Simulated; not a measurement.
# Yb4Sn8Ni4, a composed functional: a self-consistent calculation at fixed positions

Program: an electronic-structure code (development build), plane waves with its own PAW datasets. The cell is a known structure type with other elements put in, at an estimated volume. It was generated, and needn't be a real material.

## Input

Lengths are in Å, energies in eV and positions fractional. Keys for the starting density, mixing and convergence are left out.

```yaml
crystal:
  lattice:
    - [0.0, 9.04776, 0.0]
    - [4.394675, 0.0, 0.0]
    - [2.197338, 4.52388, -8.454932]
  atoms:
    - { symbol: Yb, position: [0.29667, 0.29667, 0.40666] }
    - { symbol: Yb, position: [0.70333, 0.70333, 0.59334] }
    - { symbol: Yb, position: [0.73885, 0.5, 0.0] }
    - { symbol: Yb, position: [0.26115, 0.5, 0.0] }
    - { symbol: Sn, position: [0.6464, 0.30344, 0.39312] }
    - { symbol: Sn, position: [0.96048, 0.30344, 0.39312] }
    - { symbol: Sn, position: [0.3536, 0.69656, 0.60688] }
    - { symbol: Sn, position: [0.03952, 0.69656, 0.60688] }
    - { symbol: Sn, position: [0.07936, 0.07936, 0.84128] }
    - { symbol: Sn, position: [0.92064, 0.92064, 0.15872] }
    - { symbol: Sn, position: [0.42308, 0.92308, 0.15384] }
    - { symbol: Sn, position: [0.57692, 0.07692, 0.84616] }
    - { symbol: Ni, position: [0.39905, 0.14754, 0.70492] }
    - { symbol: Ni, position: [0.89603, 0.14754, 0.70492] }
    - { symbol: Ni, position: [0.60095, 0.85246, 0.29508] }
    - { symbol: Ni, position: [0.10397, 0.85246, 0.29508] }
kpoints:
  mp_grid: { grid: [3, 4, 2], shift: [0.5, 0.0, 0.5] }
magnetization:
  spin_polarized: false
scf:
  occupations: { method: fermi_dirac, width: 0.0453 }
  lower_state_search: standard
hamiltonian:
  pseudopotentials: { kind: paw }
  xc: { exchange: r2scan, correlation: pbe }
basis:
  ecutwfc: 500
```

## Result

- Free energy: -126906.5853 eV per cell, -7931.6616 eV per atom (its zero depends on the PAW datasets)
- Energy extrapolated to zero smearing: -126906.5415 eV per cell
- Valence electrons: 280
- k-points at the start of the run: 12
- Spin: not polarised

Electrons near each atom are the smooth valence density's integral over a sphere (radii in Å: Yb 1.40, Sn 1.40, Ni 1.38). The spheres may overlap, only waves up to 11 Å⁻¹ are summed, and the values aren't ionic charges.

| Atom | Electrons |
|---|---|
| Yb 1 | 22.12 |
| Yb 2 | 22.12 |
| Yb 3 | 21.92 |
| Yb 4 | 21.92 |
| Sn 5 | 12.47 |
| Sn 6 | 12.47 |
| Sn 7 | 12.47 |
| Sn 8 | 12.47 |
| Sn 9 | 12.37 |
| Sn 10 | 12.37 |
| Sn 11 | 12.53 |
| Sn 12 | 12.53 |
| Ni 13 | 17.84 |
| Ni 14 | 17.84 |
| Ni 15 | 17.84 |
| Ni 16 | 17.84 |

Long-wave Fourier components of the smooth valence density, as its integral over the cell times exp(-iG·r), in electrons:

| h k l | d, Å | Re | Im |
|---|---|---|---|
| 0 0 1 | 8.455 | -23.6 | 0.00 |
| 1 0 0 | 7.978 | -7.51 | 0.00 |
| 1 0 1 | 7.978 | -7.51 | 0.00 |
| 1 0 2 | 4.784 | 7.37 | 0.00 |
| 1 0 -1 | 4.784 | 7.37 | 0.00 |
| 2 0 1 | 4.524 | -36.8 | 0.00 |
| 0 1 0 | 4.253 | 10.6 | 0.00 |
| 0 1 1 | 4.253 | 10.6 | 0.00 |
| 0 0 2 | 4.228 | -5.59 | 0.00 |
| 2 0 0 | 3.989 | -17.2 | 0.00 |
| 2 0 2 | 3.989 | -17.2 | 0.00 |
| 1 1 1 | 3.953 | 17.7 | 0.00 |
| 1 -1 0 | 3.953 | 17.7 | 0.00 |
| 1 1 0 | 3.581 | -11.7 | 0.00 |

This state isn't known to be the ground state.
